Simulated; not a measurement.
# S4Tl3Ta, PBE with spin-orbit coupling: a self-consistent calculation at fixed positions

Program: an electronic-structure code (development build), plane waves with its own PAW datasets. The cell is strained, with displaced atoms. It was generated, and needn't be a real material.

## Input

Lengths are in Å, energies in eV and positions fractional. Keys for the starting density, mixing and convergence are left out.

```yaml
crystal:
  lattice:
    - [-3.924485, 3.982017, 3.998359]
    - [3.904975, -3.88097, 3.877801]
    - [3.899784, 3.856269, -3.897311]
  atoms:
    - { symbol: S, position: [0.400109, 0.362348, 0.328263] }
    - { symbol: S, position: [0.569168, 0.97906, 0.944342] }
    - { symbol: S, position: [0.102277, 0.090019, 0.735136] }
    - { symbol: S, position: [0.999496, 0.622956, 0.943205] }
    - { symbol: Tl, position: [0.998868, 0.512659, 0.51215] }
    - { symbol: Tl, position: [0.49698, 0.980801, 0.490276] }
    - { symbol: Tl, position: [0.558683, 0.573118, 0.026877] }
    - { symbol: Ta, position: [0.922475, 0.918537, 0.944122] }
kpoints:
  mp_grid: { grid: [3, 3, 3], shift: [0.0, 0.5, 0.5] }
magnetization:
  noncollinear: true
  spin_orbit: true
scf:
  occupations: { method: fermi_dirac }
hamiltonian:
  pseudopotentials: { kind: paw_fr }
  xc: pbe
basis:
  ecutwfc: 420
```

## Result

- Free energy: -48003.9714 eV per cell, -6000.4964 eV per atom (its zero depends on the PAW datasets)
- Energy extrapolated to zero smearing: -48003.9533 eV per cell
- Valence electrons: 76
- k-points at the start of the run: 14
- Spin: spinor wavefunctions, with every site's spin moment under 0.01 μB

Electrons near each atom are the smooth valence density's integral over a sphere (radii in Å: S 1.32, Tl 1.40, Ta 1.40). The spheres may overlap, only waves up to 11 Å⁻¹ are summed, and the values aren't ionic charges.

| Atom | Electrons |
|---|---|
| S 1 | 5.01 |
| S 2 | 5.17 |
| S 3 | 5.15 |
| S 4 | 5.41 |
| Tl 5 | 11.16 |
| Tl 6 | 11.14 |
| Tl 7 | 11.18 |
| Ta 8 | 10.98 |

Long-wave Fourier components of the smooth valence density, as the integral over the cell of the density times exp(-iG·r), in electrons:

| h k l | d, Å | Re | Im |
|---|---|---|---|
| 1 0 0 | 5.627 | -0.47 | 4.76 |
| 1 0 -1 | 5.557 | 2.09 | -1.78 |
| 1 -1 0 | 5.547 | 1.77 | -1.42 |
| 0 1 0 | 5.530 | 1.71 | 9.41 |
| 0 0 1 | 5.513 | 5.21 | 5.65 |
| 0 1 -1 | 5.484 | 4.53 | 2.39 |
| 1 1 -1 | 3.937 | 19.2 | 3.39 |
| 1 -1 1 | 3.918 | 26.1 | 0.06 |
| 1 -1 -1 | 3.902 | 25.9 | 0.45 |
| 2 0 -1 | 3.244 | -5.00 | -5.51 |
| 2 -1 0 | 3.237 | -1.93 | -3.95 |
| 1 1 0 | 3.226 | -9.62 | 3.10 |
| 2 -1 -1 | 3.219 | -2.54 | -4.18 |
| 1 0 1 | 3.218 | -0.79 | 17.0 |

This state isn't known to be the ground state.
